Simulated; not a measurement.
# Si, PBE: a self-consistent calculation at fixed positions

Program: an electronic-structure code (development build), plane waves with its own PAW datasets. The system is an isolated atom, molecule or cluster in a periodic box.

## Input

Lengths are in Å, energies in eV and positions fractional. Keys for the starting density, mixing and convergence are left out.

```yaml
crystal:
  lattice:
    - [8.353979, 0.0, 0.0]
    - [0.0, 7.462132, 0.0]
    - [0.0, 0.0, 6.626895]
  atoms:
    - { symbol: Si, position: [0.913322, 0.533465, 0.418879] }
kpoints:
  mp_grid: { grid: [1, 1, 1], shift: [0.0, 0.0, 0.0] }
magnetization:
  spin_polarized: false
scf:
  occupations: { method: fermi_dirac }
  lower_state_search: "off"
hamiltonian:
  pseudopotentials: { kind: paw }
  xc: pbe
basis:
  ecutwfc: 420
```

## Result

- Free energy: -630.7223 eV per cell, -630.7223 eV per atom (its zero depends on the PAW datasets)
- Energy extrapolated to zero smearing: -630.5322 eV per cell
- Valence electrons: 4
- k-points at the start of the run: 1
- Spin: not polarised

Electrons near each atom are the smooth valence density's integral over a sphere (radii in Å: Si 1.40). The spheres may overlap, only waves up to 11 Å⁻¹ are summed, and the values aren't ionic charges.

| Atom | Electrons |
|---|---|
| Si 1 | 2.55 |

Long-wave Fourier components of the smooth valence density, as its integral over the cell times exp(-iG·r), in electrons:

| h k l | d, Å | Re | Im |
|---|---|---|---|
| 1 0 0 | 8.354 | 2.81 | 1.70 |
| 0 1 0 | 7.462 | -3.08 | 0.66 |
| 0 0 1 | 6.627 | -2.61 | -1.46 |
| 1 1 0 | 5.565 | -2.46 | -0.85 |
| 1 -1 0 | 5.565 | -1.90 | -1.79 |
| 1 0 1 | 5.192 | -1.23 | -2.16 |
| 1 0 -1 | 5.192 | -2.48 | -0.09 |
| 0 1 1 | 4.955 | 2.28 | 0.70 |
| 0 1 -1 | 4.955 | 1.79 | -1.57 |
| 1 1 1 | 4.262 | 1.32 | 1.48 |
| 1 1 -1 | 4.262 | 1.95 | -0.34 |
| 1 -1 1 | 4.262 | 0.60 | 1.89 |
| 1 -1 -1 | 4.262 | 1.92 | 0.48 |
| 2 0 0 | 4.177 | 0.86 | 1.65 |

This state isn't known to be the ground state.
